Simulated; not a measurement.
# Te11Ta6, a composed functional: a self-consistent calculation at fixed positions

Program: an electronic-structure code (development build), plane waves with its own PAW datasets. The cell is a crystal's, with a point defect. It was generated, and needn't be a real material.

## Input

Lengths are in Å, energies in eV and positions fractional. Keys for the starting density, mixing and convergence are left out.

```yaml
crystal:
  lattice:
    - [0.097487, 7.378229, 0.027909]
    - [3.042507, -1.77728, 6.669512]
    - [6.503292, 0.061625, -6.706789]
  atoms:
    - { symbol: Te, position: [0.520578, 0.984516, 0.691794] }
    - { symbol: Te, position: [0.00929, 0.009116, 0.690173] }
    - { symbol: Te, position: [3.1e-05, 0.011706, 0.314698] }
    - { symbol: Te, position: [0.482895, 0.004425, 0.302888] }
    - { symbol: Ta, position: [0.317046, 0.281125, 0.289186] }
    - { symbol: Ta, position: [0.820951, 0.293471, 0.304435] }
    - { symbol: Ta, position: [0.183288, 0.731767, 0.714569] }
    - { symbol: Ta, position: [0.678679, 0.709898, 0.705916] }
    - { symbol: Te, position: [0.165195, 0.57852, 0.37497] }
    - { symbol: Te, position: [0.65444, 0.610803, 0.369264] }
    - { symbol: Te, position: [0.358346, 0.400719, 0.623658] }
    - { symbol: Ta, position: [0.989828, 0.997022, 0.009538] }
    - { symbol: Ta, position: [0.511997, 0.005081, 0.004949] }
    - { symbol: Te, position: [0.304278, 0.285646, 0.005856] }
    - { symbol: Te, position: [0.834938, 0.307557, 0.019499] }
    - { symbol: Te, position: [0.182021, 0.722625, 0.997844] }
    - { symbol: Te, position: [0.678368, 0.701077, 0.996758] }
kpoints:
  mp_grid: { grid: [3, 3, 2], shift: [0.0, 0.0, 0.0] }
magnetization:
  spin_polarized: false
scf:
  occupations: { method: fermi_dirac }
  lower_state_search: "off"
hamiltonian:
  pseudopotentials: { kind: paw }
  xc: { exchange: r2scan, correlation: pbe }
basis:
  ecutwfc: 500
```

## Result

- Free energy: -136595.3673 eV per cell, -8035.0216 eV per atom (its zero depends on the PAW datasets)
- Energy extrapolated to zero smearing: -136595.2205 eV per cell
- Valence electrons: 254
- k-points at the start of the run: 10
- Spin: not polarised

Electrons near each atom are the smooth valence density's integral over a sphere (radii in Å: Te 1.40, Ta 1.40). The spheres may overlap, only waves up to 11 Å⁻¹ are summed, and the values aren't ionic charges.

| Atom | Electrons |
|---|---|
| Te 1 | 14.23 |
| Te 2 | 14.14 |
| Te 3 | 14.23 |
| Te 4 | 14.24 |
| Ta 5 | 11.21 |
| Ta 6 | 11.00 |
| Ta 7 | 10.98 |
| Ta 8 | 11.01 |
| Te 9 | 14.26 |
| Te 10 | 14.16 |
| Te 11 | 14.18 |
| Ta 12 | 11.13 |
| Ta 13 | 11.09 |
| Te 14 | 14.25 |
| Te 15 | 14.23 |
| Te 16 | 14.29 |
| Te 17 | 14.24 |

Long-wave Fourier components of the smooth valence density, as its integral over the cell times exp(-iG·r), in electrons:

| h k l | d, Å | Re | Im |
|---|---|---|---|
| 0 0 1 | 8.708 | 17.5 | -13.6 |
| 1 0 0 | 7.167 | -7.54 | -12.2 |
| 0 1 0 | 6.848 | 20.0 | 7.12 |
| 0 1 -1 | 6.686 | 42.9 | -12.8 |
| 1 0 -1 | 5.747 | 1.28 | 13.5 |
| 1 -1 0 | 5.670 | 15.6 | 7.62 |
| 1 -1 1 | 5.382 | -13.2 | 3.53 |
| 1 0 1 | 5.342 | 12.7 | 0.88 |
| 0 1 1 | 4.630 | -12.8 | 5.12 |
| 1 1 -1 | 4.511 | 7.76 | -12.3 |
| 0 1 -2 | 4.481 | -17.7 | 11.3 |
| 1 1 0 | 4.450 | -2.18 | 4.79 |
| 0 0 2 | 4.354 | -1.41 | 8.74 |
| 1 -1 -1 | 4.301 | -6.49 | -13.3 |

This state isn't known to be the ground state.
